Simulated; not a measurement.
# NaZn11Se12, r2SCAN: a self-consistent calculation at fixed positions

Program: an electronic-structure code (development build), plane waves with its own PAW datasets. The cell is a crystal's, with a point defect. It was generated, and needn't be a real material.

## Input

Lengths are in Å, energies in eV and positions fractional. Keys for the starting density, mixing and convergence are left out.

```yaml
crystal:
  lattice:
    - [0.0, 5.73262806, 5.73262806]
    - [5.73262806, 0.0, 5.73262806]
    - [8.59894209, 8.59894209, 0.0]
  atoms:
    - { symbol: Na, position: [0.0, 0.0, 0.0] }
    - { symbol: Zn, position: [0.0, 0.0, 0.333333333] }
    - { symbol: Zn, position: [0.0, 0.0, 0.666666667] }
    - { symbol: Zn, position: [0.0, 0.5, 0.0] }
    - { symbol: Zn, position: [0.0, 0.5, 0.333333333] }
    - { symbol: Zn, position: [0.0, 0.5, 0.666666667] }
    - { symbol: Zn, position: [0.5, 0.0, 0.0] }
    - { symbol: Zn, position: [0.5, 0.0, 0.333333333] }
    - { symbol: Zn, position: [0.5, 0.0, 0.666666667] }
    - { symbol: Zn, position: [0.5, 0.5, 0.0] }
    - { symbol: Zn, position: [0.5, 0.5, 0.333333333] }
    - { symbol: Zn, position: [0.5, 0.5, 0.666666667] }
    - { symbol: Se, position: [0.127304299, 0.127304299, 0.084869533], spin: 0.25 }
    - { symbol: Se, position: [0.125, 0.125, 0.416666667] }
    - { symbol: Se, position: [0.127304299, 0.127304299, 0.745391402], spin: 0.25 }
    - { symbol: Se, position: [0.127304299, 0.618087103, 0.084869533], spin: 0.25 }
    - { symbol: Se, position: [0.125, 0.625, 0.416666667] }
    - { symbol: Se, position: [0.125, 0.625, 0.75] }
    - { symbol: Se, position: [0.618087103, 0.127304299, 0.084869533], spin: 0.25 }
    - { symbol: Se, position: [0.625, 0.125, 0.416666667] }
    - { symbol: Se, position: [0.625, 0.125, 0.75] }
    - { symbol: Se, position: [0.625, 0.625, 0.083333333] }
    - { symbol: Se, position: [0.625, 0.625, 0.416666667] }
    - { symbol: Se, position: [0.625, 0.625, 0.75] }
kpoints:
  mp_grid: { grid: [3, 3, 2], shift: [0.5, 0.5, 0.0] }
magnetization:
  spin_polarized: true
scf:
  occupations: { method: fermi_dirac, width: 0.0681 }
hamiltonian:
  pseudopotentials: { kind: paw }
  xc: r2scan
basis:
  ecutwfc: 500
```

## Result

- Free energy: -103827.5150 eV per cell, -4326.1465 eV per atom (its zero depends on the PAW datasets)
- Energy extrapolated to zero smearing: -103827.4646 eV per cell
- Valence electrons: 333
- k-points at the start of the run: 8
- Spin: collinear, with every site's spin moment under 0.01 μB

Electrons near each atom are the smooth valence density's integral over a sphere (radii in Å: Na 1.40, Zn 1.40, Se 1.40). The spheres may overlap, only waves up to 11 Å⁻¹ are summed, and the values aren't ionic charges.

| Atom | Electrons |
|---|---|
| Na 1 | 8.66 |
| Zn 2 | 11.25 |
| Zn 3 | 11.25 |
| Zn 4 | 11.25 |
| Zn 5 | 11.23 |
| Zn 6 | 11.24 |
| Zn 7 | 11.25 |
| Zn 8 | 11.23 |
| Zn 9 | 11.24 |
| Zn 10 | 11.24 |
| Zn 11 | 11.23 |
| Zn 12 | 11.24 |
| Se 13 | 15.11 |
| Se 14 | 15.12 |
| Se 15 | 15.13 |
| Se 16 | 15.11 |
| Se 17 | 15.12 |
| Se 18 | 15.13 |
| Se 19 | 15.11 |
| Se 20 | 15.12 |
| Se 21 | 15.13 |
| Se 22 | 15.11 |
| Se 23 | 15.13 |
| Se 24 | 15.13 |

Long-wave Fourier components of the smooth valence density, as its integral over the cell times exp(-iG·r), in electrons:

| h k l | d, Å | Re | Im |
|---|---|---|---|
| 0 0 1 | 9.929 | -3.45 | -0.40 |
| 1 1 1 | 7.021 | -3.63 | 0.63 |
| 0 1 0 | 6.620 | -3.49 | -1.01 |
| 0 1 1 | 6.620 | -3.96 | -0.17 |
| 1 0 0 | 6.620 | -3.49 | -1.01 |
| 1 0 1 | 6.620 | -3.96 | -0.17 |
| 1 1 0 | 5.733 | -4.24 | -0.01 |
| 1 1 2 | 5.733 | -3.40 | 0.94 |
| 0 0 2 | 4.965 | -3.09 | -1.35 |
| 0 1 -1 | 4.816 | -2.98 | -0.45 |
| 1 0 -1 | 4.816 | -2.98 | -0.45 |
| 0 1 2 | 4.816 | -4.08 | -0.10 |
| 1 0 2 | 4.816 | -4.08 | -0.10 |
| 1 1 3 | 4.054 | -2.09 | 0.00 |

This state isn't known to be the ground state.
